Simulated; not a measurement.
# S4In4Nb2, LDA: a self-consistent calculation at fixed positions

Program: an electronic-structure code (development build), plane waves with its own PAW datasets. The cell is a known structure type with other elements put in, at an estimated volume. It was generated, and needn't be a real material.

## Input

Lengths are in Å, energies in eV and positions fractional. Keys for the starting density, mixing and convergence are left out.

```yaml
crystal:
  lattice:
    - [-0.753988, 0.0, 6.230636]
    - [-0.376994, -5.534539, 3.115318]
    - [5.8996, 0.0, 3.115318]
  atoms:
    - { symbol: S, position: [0.856, 0.0, 0.326] }
    - { symbol: S, position: [0.144, 0.0, 0.674] }
    - { symbol: In, position: [0.431, 0.584, 0.234] }
    - { symbol: In, position: [0.985, 0.584, 0.766] }
    - { symbol: In, position: [0.569, 0.416, 0.766] }
    - { symbol: In, position: [0.015, 0.416, 0.234] }
    - { symbol: Nb, position: [0.13, 0.74, 0.0] }
    - { symbol: Nb, position: [0.87, 0.26, 0.0] }
    - { symbol: S, position: [0.657, 0.0, 0.146] }
    - { symbol: S, position: [0.343, 0.0, 0.854] }
kpoints:
  mp_grid: { grid: [4, 3, 3], shift: [0.0, 0.5, 0.5] }
magnetization:
  spin_polarized: false
scf:
  occupations: { method: gaussian, width: 0.0223 }
  lower_state_search: "off"
hamiltonian:
  pseudopotentials: { kind: paw }
  xc: lda
basis:
  ecutwfc: 420
```

## Result

- Free energy: -34190.5962 eV per cell, -3419.0596 eV per atom (its zero depends on the PAW datasets)
- Energy extrapolated to zero smearing: -34190.5956 eV per cell
- Valence electrons: 102
- k-points at the start of the run: 19
- Spin: not polarised

Electrons near each atom are the smooth valence density's integral over a sphere (radii in Å: S 1.32, In 1.40, Nb 1.40). The spheres may overlap, only waves up to 11 Å⁻¹ are summed, and the values aren't ionic charges.

| Atom | Electrons |
|---|---|
| S 1 | 5.55 |
| S 2 | 5.55 |
| In 3 | 11.62 |
| In 4 | 11.63 |
| In 5 | 11.62 |
| In 6 | 11.63 |
| Nb 7 | 11.95 |
| Nb 8 | 11.95 |
| S 9 | 5.57 |
| S 10 | 5.57 |

Long-wave Fourier components of the smooth valence density, as its integral over the cell times exp(-iG·r), in electrons:

| h k l | d, Å | Re | Im |
|---|---|---|---|
| 0 0 1 | 6.231 | 28.0 | 0.00 |
| 0 1 0 | 5.535 | -20.0 | 0.00 |
| 1 0 0 | 5.180 | 16.5 | 0.00 |
| 1 1 0 | 5.180 | 16.5 | 0.00 |
| 1 0 1 | 4.797 | 9.71 | 0.00 |
| 1 1 1 | 4.797 | 9.71 | 0.00 |
| 0 1 1 | 4.138 | -3.36 | 0.00 |
| 0 1 -1 | 4.138 | -3.37 | 0.00 |
| 1 0 -1 | 3.480 | 7.17 | 0.00 |
| 1 1 -1 | 3.480 | 7.18 | 0.00 |
| 1 0 2 | 3.144 | 6.54 | 0.00 |
| 1 1 2 | 3.144 | 6.54 | 0.00 |
| 1 2 0 | 3.123 | -14.5 | 0.00 |
| 1 -1 0 | 3.123 | -14.5 | 0.00 |

This state isn't known to be the ground state.
